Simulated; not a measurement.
# Eu4Ge4Mn4, a composed functional: a self-consistent calculation at fixed positions

Program: an electronic-structure code (development build), plane waves with its own PAW datasets. The cell is a known structure type with other elements put in, at an estimated volume. It was generated, and needn't be a real material.

## Input

Lengths are in Å, energies in eV and positions fractional. Keys for the starting density, mixing and convergence are left out.

```yaml
crystal:
  lattice:
    - [7.779799, 0.0, 0.0]
    - [0.0, 4.599782, 0.0]
    - [0.0, 0.0, 8.580692]
  atoms:
    - { symbol: Eu, position: [0.0157, 0.25, 0.6799] }
    - { symbol: Eu, position: [0.4843, 0.75, 0.1799] }
    - { symbol: Eu, position: [0.5157, 0.25, 0.8201] }
    - { symbol: Eu, position: [0.9843, 0.75, 0.3201] }
    - { symbol: Ge, position: [0.2775, 0.25, 0.3844] }
    - { symbol: Ge, position: [0.2225, 0.75, 0.8844] }
    - { symbol: Ge, position: [0.7775, 0.25, 0.1156] }
    - { symbol: Ge, position: [0.7225, 0.75, 0.6156] }
    - { symbol: Mn, position: [0.1383, 0.25, 0.0626] }
    - { symbol: Mn, position: [0.3617, 0.75, 0.5626] }
    - { symbol: Mn, position: [0.6383, 0.25, 0.4374] }
    - { symbol: Mn, position: [0.8617, 0.75, 0.9374] }
kpoints:
  mp_grid: { grid: [3, 4, 2], shift: [0.0, 0.5, 0.0] }
magnetization:
  spin_polarized: false
scf:
  occupations: { method: methfessel_paxton, width: 0.2359 }
  lower_state_search: "off"
hamiltonian:
  pseudopotentials: { kind: paw }
  xc: { exchange: { pbe: 0.55, slater: 0.45 }, correlation: pbe }
basis:
  ecutwfc: 420
```

## Result

- Free energy: -66957.9770 eV per cell, -5579.8314 eV per atom (its zero depends on the PAW datasets)
- Energy extrapolated to zero smearing: -66957.6817 eV per cell
- Valence electrons: 184
- k-points at the start of the run: 8
- Spin: not polarised

Electrons near each atom are the smooth valence density's integral over a sphere (radii in Å: Eu 1.40, Ge 1.40, Mn 1.40). The spheres may overlap, only waves up to 11 Å⁻¹ are summed, and the values aren't ionic charges.

| Atom | Electrons |
|---|---|
| Eu 1 | 14.63 |
| Eu 2 | 14.63 |
| Eu 3 | 14.63 |
| Eu 4 | 14.63 |
| Ge 5 | 12.72 |
| Ge 6 | 12.72 |
| Ge 7 | 12.72 |
| Ge 8 | 12.72 |
| Mn 9 | 13.94 |
| Mn 10 | 13.94 |
| Mn 11 | 13.94 |
| Mn 12 | 13.94 |

Long-wave Fourier components of the smooth valence density, as its integral over the cell times exp(-iG·r), in electrons:

| h k l | d, Å | Re | Im |
|---|---|---|---|
| 1 0 1 | 5.763 | 14.5 | 0.00 |
| 1 0 -1 | 5.763 | 14.5 | 0.00 |
| 0 0 2 | 4.290 | 8.81 | 0.00 |
| 0 1 1 | 4.054 | -5.01 | 0.00 |
| 0 1 -1 | 4.054 | 5.01 | 0.00 |
| 2 0 0 | 3.890 | -3.60 | 0.00 |
| 1 0 2 | 3.757 | 13.7 | 0.00 |
| 1 0 -2 | 3.757 | -13.7 | 0.00 |
| 1 1 1 | 3.595 | 0.79 | 0.00 |
| 1 1 -1 | 3.595 | 0.79 | 0.00 |
| 1 -1 1 | 3.595 | -0.79 | 0.00 |
| 1 -1 -1 | 3.595 | -0.79 | 0.00 |
| 2 0 1 | 3.543 | 0.14 | 0.00 |
| 2 0 -1 | 3.543 | -0.14 | 0.00 |

This state isn't known to be the ground state.
